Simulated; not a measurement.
# CoV2O6, PBE: a self-consistent calculation at fixed positions

Program: an electronic-structure code (development build), plane waves with its own PAW datasets. The cell is disordered. It was generated, and needn't be a real material.

## Input

Lengths are in Å, energies in eV and positions fractional. Keys for the starting density, mixing and convergence are left out.

```yaml
crystal:
  lattice:
    - [4.514659, -0.670915, -0.229308]
    - [-0.174246, 4.839706, 0.711869]
    - [0.225852, 0.415289, 4.743426]
  atoms:
    - { symbol: Co, position: [0.490722, 0.943231, 0.363871] }
    - { symbol: V, position: [0.795238, 0.500201, 0.135285] }
    - { symbol: V, position: [0.251049, 0.321256, 0.831905] }
    - { symbol: O, position: [0.959265, 0.128394, 0.485625] }
    - { symbol: O, position: [0.299529, 0.355947, 0.3261] }
    - { symbol: O, position: [0.820622, 0.73015, 0.626782] }
    - { symbol: O, position: [0.256231, 0.820621, 0.971528] }
    - { symbol: O, position: [0.714962, 0.29782, 0.639364] }
    - { symbol: O, position: [0.02636, 0.934214, 0.235149] }
kpoints:
  mp_grid: { grid: [4, 4, 4], shift: [0.5, 0.0, 0.0] }
magnetization:
  spin_polarized: false
scf:
  occupations: { method: fermi_dirac }
  lower_state_search: "off"
hamiltonian:
  pseudopotentials: { kind: paw }
  xc: pbe
basis:
  ecutwfc: 420
```

## Result

- Free energy: -14336.4032 eV per cell, -1592.9337 eV per atom (its zero depends on the PAW datasets)
- Energy extrapolated to zero smearing: -14336.1924 eV per cell
- Valence electrons: 79
- k-points at the start of the run: 32
- Spin: not polarised

Electrons near each atom are the smooth valence density's integral over a sphere (radii in Å: Co 1.39, V 1.40, O 0.95). The spheres may overlap, only waves up to 11 Å⁻¹ are summed, and the values aren't ionic charges.

| Atom | Electrons |
|---|---|
| Co 1 | 16.14 |
| V 2 | 11.61 |
| V 3 | 11.55 |
| O 4 | 5.44 |
| O 5 | 5.47 |
| O 6 | 5.37 |
| O 7 | 5.39 |
| O 8 | 5.41 |
| O 9 | 5.44 |

Long-wave Fourier components of the smooth valence density, as its integral over the cell times exp(-iG·r), in electrons:

| h k l | d, Å | Re | Im |
|---|---|---|---|
| 0 1 0 | 4.679 | 4.09 | -5.01 |
| 0 0 1 | 4.638 | -6.54 | -11.4 |
| 1 0 0 | 4.487 | -2.45 | -1.20 |
| 0 1 1 | 3.755 | -6.20 | -7.31 |
| 1 -1 0 | 3.596 | -0.98 | -4.70 |
| 1 0 1 | 3.272 | 9.04 | -2.76 |
| 1 0 -1 | 3.180 | 2.87 | -12.5 |
| 1 -1 -1 | 3.081 | 5.48 | -18.1 |
| 1 1 0 | 2.970 | -11.6 | -7.74 |
| 0 1 -1 | 2.970 | -20.4 | 10.2 |
| 1 1 1 | 2.713 | -4.43 | 0.73 |
| 1 -1 1 | 2.651 | -0.54 | -0.06 |
| 0 2 0 | 2.339 | 3.41 | 18.7 |
| 1 1 -1 | 2.333 | 11.3 | -4.13 |

This state isn't known to be the ground state.
